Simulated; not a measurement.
# PdSe, PBE: a self-consistent calculation at fixed positions

Program: an electronic-structure code (development build), plane waves with its own PAW datasets. The cell is a known structure type with other elements put in, at an estimated volume. It was generated, and needn't be a real material.

## Input

Lengths are in Å, energies in eV and positions fractional. Keys for the starting density, mixing and convergence are left out.

```yaml
crystal:
  lattice:
    - [0.0, 2.79832066, 2.79832066]
    - [2.79832066, 0.0, 2.79832066]
    - [2.79832066, 2.79832066, 0.0]
  atoms:
    - { symbol: Pd, position: [0.0, 0.0, 0.0], spin: 2.0 }
    - { symbol: Se, position: [0.5, 0.5, 0.5] }
kpoints:
  mp_grid: { grid: [6, 6, 6], shift: [0.0, 0.0, 0.0] }
magnetization:
  spin_polarized: true
scf:
  occupations: { method: fermi_dirac, width: 0.0117 }
hamiltonian:
  pseudopotentials: { kind: paw }
  xc: pbe
basis:
  ecutwfc: 420
```

## Result

- Free energy: -12442.0321 eV per cell, -6221.0161 eV per atom (its zero depends on the PAW datasets)
- Energy extrapolated to zero smearing: -12442.0313 eV per cell
- Valence electrons: 34
- k-points at the start of the run: 16
- Spin: collinear, with every site's spin moment under 0.01 μB

Electrons near each atom are the smooth valence density's integral over a sphere (radii in Å: Pd 1.40, Se 1.40). The spheres may overlap, only waves up to 11 Å⁻¹ are summed, and the values aren't ionic charges.

| Atom | Electrons |
|---|---|
| Pd 1 | 17.00 |
| Se 2 | 14.78 |

Long-wave Fourier components of the smooth valence density, as the integral over the cell of the density times exp(-iG·r), in electrons:

| h k l | d, Å | Re | Im |
|---|---|---|---|
| 0 0 1 | 3.231 | 0.96 | 0.00 |
| 0 1 0 | 3.231 | 0.96 | 0.00 |
| 1 0 0 | 3.231 | 0.96 | 0.00 |
| 1 1 1 | 3.231 | 0.96 | 0.00 |
| 0 1 1 | 2.798 | 21.3 | 0.00 |
| 1 0 1 | 2.798 | 21.3 | 0.00 |
| 1 1 0 | 2.798 | 21.3 | 0.00 |
| 0 1 -1 | 1.979 | 15.0 | 0.00 |
| 1 0 -1 | 1.979 | 15.0 | 0.00 |
| 1 1 2 | 1.979 | 15.0 | 0.00 |
| 1 2 1 | 1.979 | 15.0 | 0.00 |
| 1 -1 0 | 1.979 | 15.0 | 0.00 |
| 2 1 1 | 1.979 | 15.0 | 0.00 |
| 0 1 2 | 1.688 | -0.95 | 0.00 |

This state isn't known to be the ground state.
